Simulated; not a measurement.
# Bi2Nd6, r2SCAN: a self-consistent calculation at fixed positions

Program: an electronic-structure code (development build), plane waves with its own PAW datasets. The cell is a known structure type with other elements put in, at an estimated volume. It was generated, and needn't be a real material.

## Input

Lengths are in Å, energies in eV and positions fractional. Keys for the starting density, mixing and convergence are left out.

```yaml
crystal:
  lattice:
    - [5.925622, 0.0, 0.0]
    - [-2.962811, 5.131743, 0.0]
    - [0.0, 0.0, 10.501447]
  atoms:
    - { symbol: Bi, position: [0.3333, 0.6667, 0.25] }
    - { symbol: Bi, position: [0.6666, 0.3333, 0.75] }
    - { symbol: Nd, position: [0.0, 0.0, 0.25] }
    - { symbol: Nd, position: [0.0, 0.0, 0.75] }
    - { symbol: Nd, position: [0.3333, 0.6667, 0.583] }
    - { symbol: Nd, position: [0.6666, 0.3333, 0.083] }
    - { symbol: Nd, position: [0.3333, 0.6667, 0.917] }
    - { symbol: Nd, position: [0.6667, 0.3334, 0.417] }
kpoints:
  mp_grid: { grid: [4, 4, 2], shift: [0.0, 0.0, 0.5] }
magnetization:
  spin_polarized: false
scf:
  occupations: { method: fermi_dirac, width: 0.0518 }
hamiltonian:
  pseudopotentials: { kind: paw }
  xc: r2scan
basis:
  ecutwfc: 500
```

## Result

- Free energy: -68876.9699 eV per cell, -8609.6212 eV per atom (its zero depends on the PAW datasets)
- Energy extrapolated to zero smearing: -68876.5465 eV per cell
- Valence electrons: 114
- k-points at the start of the run: 16
- Spin: not polarised

Electrons near each atom are the smooth valence density's integral over a sphere (radii in Å: Bi 1.40, Nd 1.40). The spheres may overlap, only waves up to 11 Å⁻¹ are summed, and the values aren't ionic charges.

| Atom | Electrons |
|---|---|
| Bi 1 | 12.89 |
| Bi 2 | 12.89 |
| Nd 3 | 11.46 |
| Nd 4 | 11.46 |
| Nd 5 | 11.48 |
| Nd 6 | 11.49 |
| Nd 7 | 11.49 |
| Nd 8 | 11.48 |

Long-wave Fourier components of the smooth valence density, as its integral over the cell times exp(-iG·r), in electrons:

| h k l | d, Å | Re | Im |
|---|---|---|---|
| 0 0 2 | 5.251 | -23.7 | 0.00 |
| 0 1 0 | 5.132 | -11.7 | 0.00 |
| 1 0 0 | 5.132 | -11.7 | -0.01 |
| 1 -1 0 | 5.132 | -11.7 | -0.01 |
| 0 1 1 | 4.611 | 2.66 | 0.00 |
| 0 1 -1 | 4.611 | -2.64 | -0.01 |
| 1 0 1 | 4.611 | -2.65 | -0.01 |
| 1 0 -1 | 4.611 | 2.64 | 0.00 |
| 1 -1 1 | 4.611 | 2.65 | 0.00 |
| 1 -1 -1 | 4.611 | -2.64 | 0.00 |
| 0 1 2 | 3.670 | -14.5 | 0.00 |
| 0 1 -2 | 3.670 | -14.5 | 0.01 |
| 1 0 2 | 3.670 | -14.5 | 0.01 |
| 1 0 -2 | 3.670 | -14.4 | 0.00 |

This state isn't known to be the ground state.
